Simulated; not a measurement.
# Br2Bi8Rb2, PBE: a self-consistent calculation at fixed positions

Program: an electronic-structure code (development build), plane waves with its own PAW datasets. The cell is a known structure type with other elements put in, then strained and with its atoms displaced. It was generated, and needn't be a real material.

## Input

Lengths are in Å, energies in eV and positions fractional. Keys for the starting density, mixing and convergence are left out.

```yaml
crystal:
  lattice:
    - [-0.118095, 7.610993, 0.063828]
    - [7.469613, -0.118095, 0.021765]
    - [3.656072, 3.688716, -6.793836]
  atoms:
    - { symbol: Br, position: [0.497683, 0.997983, 0.99845] }
    - { symbol: Br, position: [0.002874, 0.506653, 0.997322] }
    - { symbol: Bi, position: [0.76598, 0.275113, 0.764315] }
    - { symbol: Bi, position: [0.258953, 0.468102, 0.780146] }
    - { symbol: Bi, position: [0.469398, 0.974855, 0.758546] }
    - { symbol: Bi, position: [0.971052, 0.767629, 0.762811] }
    - { symbol: Bi, position: [0.734504, 0.538203, 0.230324] }
    - { symbol: Bi, position: [0.243931, 0.732576, 0.230142] }
    - { symbol: Bi, position: [0.025614, 0.235501, 0.228963] }
    - { symbol: Bi, position: [0.531021, 0.022652, 0.230231] }
    - { symbol: Rb, position: [0.995533, 0.994904, 0.009471] }
    - { symbol: Rb, position: [0.493812, 0.499937, 0.007822] }
kpoints:
  mp_grid: { grid: [3, 3, 3], shift: [0.5, 0.5, 0.0] }
magnetization:
  spin_polarized: false
scf:
  occupations: { method: fermi_dirac }
  lower_state_search: "off"
hamiltonian:
  pseudopotentials: { kind: paw }
  xc: pbe
basis:
  ecutwfc: 420
```

## Result

- Free energy: -111244.3484 eV per cell, -9270.3624 eV per atom (its zero depends on the PAW datasets)
- Energy extrapolated to zero smearing: -111244.1549 eV per cell
- Valence electrons: 152
- k-points at the start of the run: 14
- Spin: not polarised

Electrons near each atom are the smooth valence density's integral over a sphere (radii in Å: Br 1.40, Bi 1.40, Rb 1.40). The spheres may overlap, only waves up to 11 Å⁻¹ are summed, and the values aren't ionic charges.

| Atom | Electrons |
|---|---|
| Br 1 | 7.60 |
| Br 2 | 7.53 |
| Bi 3 | 13.03 |
| Bi 4 | 13.18 |
| Bi 5 | 13.10 |
| Bi 6 | 13.09 |
| Bi 7 | 13.06 |
| Bi 8 | 13.16 |
| Bi 9 | 13.12 |
| Bi 10 | 13.18 |
| Rb 11 | 7.64 |
| Rb 12 | 7.64 |

Long-wave Fourier components of the smooth valence density, as its integral over the cell times exp(-iG·r), in electrons:

| h k l | d, Å | Re | Im |
|---|---|---|---|
| 0 0 1 | 6.836 | 38.4 | -0.59 |
| 1 0 0 | 6.696 | -0.07 | -0.05 |
| 1 0 1 | 6.600 | 0.72 | -0.24 |
| 0 1 0 | 6.570 | -0.52 | 1.29 |
| 0 1 1 | 6.536 | -0.12 | -0.28 |
| 1 -1 0 | 5.415 | -31.0 | 0.91 |
| 1 1 1 | 5.247 | -30.7 | 0.07 |
| 1 -1 -1 | 4.260 | -2.03 | 2.71 |
| 1 -1 1 | 4.229 | 3.12 | 0.15 |
| 1 1 0 | 4.195 | -0.54 | -0.55 |
| 1 1 2 | 4.130 | -1.85 | 1.30 |
| 1 0 -1 | 3.939 | -0.04 | -2.10 |
| 0 1 -1 | 3.901 | -2.62 | 0.39 |
| 1 0 2 | 3.881 | 2.00 | -0.45 |

This state isn't known to be the ground state.
